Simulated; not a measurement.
# Rh2Sn4, r2SCAN: a self-consistent calculation at fixed positions

Program: an electronic-structure code (development build), plane waves with its own PAW datasets. The cell is a slab in vacuum. It was generated, and needn't be a real material.

## Input

Lengths are in Å, energies in eV and positions fractional. Keys for the starting density, mixing and convergence are left out.

```yaml
crystal:
  lattice:
    - [5.284963, 0.0, 0.0]
    - [-2.341375, -4.845869, 0.0]
    - [0.0, 0.0, 17.10677]
  atoms:
    - { symbol: Rh, position: [0.234471, 0.322576, 0.031759] }
    - { symbol: Rh, position: [0.679148, 0.626064, 0.018464] }
    - { symbol: Sn, position: [0.737981, 0.260762, 0.257263] }
    - { symbol: Sn, position: [0.066414, 0.89193, 0.178285] }
    - { symbol: Sn, position: [0.736612, 0.220689, 0.068704] }
    - { symbol: Sn, position: [0.338841, 0.592613, 0.182134] }
kpoints:
  mp_grid: { grid: [4, 4, 1], shift: [0.0, 0.0, 0.0] }
magnetization:
  spin_polarized: false
scf:
  occupations: { method: fermi_dirac }
  lower_state_search: "off"
hamiltonian:
  pseudopotentials: { kind: paw }
  xc: r2scan
basis:
  ecutwfc: 500
```

## Result

- Free energy: -36979.2385 eV per cell, -6163.2064 eV per atom (its zero depends on the PAW datasets)
- Energy extrapolated to zero smearing: -36979.1320 eV per cell
- Valence electrons: 90
- k-points at the start of the run: 10
- Spin: not polarised

Electrons near each atom are the smooth valence density's integral over a sphere (radii in Å: Rh 1.40, Sn 1.40). The spheres may overlap, only waves up to 11 Å⁻¹ are summed, and the values aren't ionic charges.

| Atom | Electrons |
|---|---|
| Rh 1 | 16.34 |
| Rh 2 | 16.29 |
| Sn 3 | 12.05 |
| Sn 4 | 12.16 |
| Sn 5 | 12.30 |
| Sn 6 | 12.21 |

Long-wave Fourier components of the smooth valence density, as the integral over the cell of the density times exp(-iG·r), in electrons:

| h k l | d, Å | Re | Im |
|---|---|---|---|
| 0 0 1 | 17.107 | 56.5 | -49.5 |
| 0 0 2 | 8.553 | 9.36 | -38.3 |
| 0 0 3 | 5.702 | 8.25 | -7.28 |
| 0 1 0 | 4.846 | -15.5 | -11.5 |
| 1 0 0 | 4.759 | -2.23 | 6.76 |
| 0 1 1 | 4.662 | -19.0 | -3.28 |
| 0 1 -1 | 4.662 | -8.92 | -9.15 |
| 1 0 1 | 4.585 | -1.77 | 0.44 |
| 1 0 -1 | 4.585 | -5.13 | 4.48 |
| 1 -1 0 | 4.517 | 8.05 | 3.47 |
| 1 -1 1 | 4.367 | 17.9 | 10.6 |
| 1 -1 -1 | 4.367 | 15.8 | -2.92 |
| 0 0 4 | 4.277 | 26.0 | -7.49 |
| 0 1 2 | 4.216 | -11.8 | -2.69 |

This state isn't known to be the ground state.
